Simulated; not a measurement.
# TaF3Na, a composed functional: a self-consistent calculation at fixed positions

Program: an electronic-structure code (development build), plane waves with its own PAW datasets. The cell is a slab in vacuum. It was generated, and needn't be a real material.

## Input

Lengths are in Å, energies in eV and positions fractional. Keys for the starting density, mixing and convergence are left out.

```yaml
crystal:
  lattice:
    - [3.958348, 0.0, 0.0]
    - [-0.0908, -5.611951, 0.0]
    - [0.0, 0.0, 18.42362316]
  atoms:
    - { symbol: Ta, position: [0.454526, 0.10012, 0.52719867] }
    - { symbol: F, position: [0.022305, 0.114849, 0.53863581] }
    - { symbol: F, position: [0.47124, 0.378744, 0.46298183] }
    - { symbol: F, position: [0.535149, 0.862195, 0.46136419] }
    - { symbol: Na, position: [0.025748, 0.634816, 0.53063292] }
kpoints:
  mp_grid: { grid: [5, 3, 1], shift: [0.0, 0.0, 0.0] }
magnetization:
  spin_polarized: false
scf:
  occupations: { method: fermi_dirac, width: 0.0629 }
  lower_state_search: "off"
hamiltonian:
  pseudopotentials: { kind: paw }
  xc: { exchange: r2scan, correlation: pbe }
efield:
  axis: 3
  dipole_correction: true
  amplitude: 0.091
basis:
  ecutwfc: 500
```

## Result

- Free energy: -13858.6588 eV per cell, -2771.7318 eV per atom (its zero depends on the PAW datasets)
- Energy extrapolated to zero smearing: -13858.6395 eV per cell
- Valence electrons: 43
- k-points at the start of the run: 8
- Spin: not polarised

Electrons near each atom are the smooth valence density's integral over a sphere (radii in Å: Ta 1.40, F 0.96, Na 1.40). The spheres may overlap, only waves up to 11 Å⁻¹ are summed, and the values aren't ionic charges.

| Atom | Electrons |
|---|---|
| Ta 1 | 12.12 |
| F 2 | 6.93 |
| F 3 | 6.76 |
| F 4 | 6.81 |
| Na 5 | 8.17 |

Long-wave Fourier components of the smooth valence density, as its integral over the cell times exp(-iG·r), in electrons:

| h k l | d, Å | Re | Im |
|---|---|---|---|
| 0 0 1 | 18.424 | -41.4 | 2.28 |
| 0 0 2 | 9.212 | 37.1 | -4.11 |
| 0 0 3 | 6.141 | -30.7 | 5.29 |
| 0 1 0 | 5.612 | 7.40 | -3.90 |
| 0 1 1 | 5.368 | -6.02 | 5.45 |
| 0 1 -1 | 5.368 | -8.11 | 2.01 |
| 0 1 2 | 4.793 | 4.22 | -6.40 |
| 0 1 -2 | 4.793 | 8.05 | -0.08 |
| 0 0 4 | 4.606 | 23.3 | -5.90 |
| 0 1 3 | 4.143 | -2.34 | 6.68 |
| 0 1 -3 | 4.143 | -7.32 | -1.59 |
| 1 0 0 | 3.958 | -7.17 | -4.01 |
| 1 0 1 | 3.869 | 7.60 | 8.07 |
| 1 0 -1 | 3.869 | 6.07 | -0.22 |

This state isn't known to be the ground state.
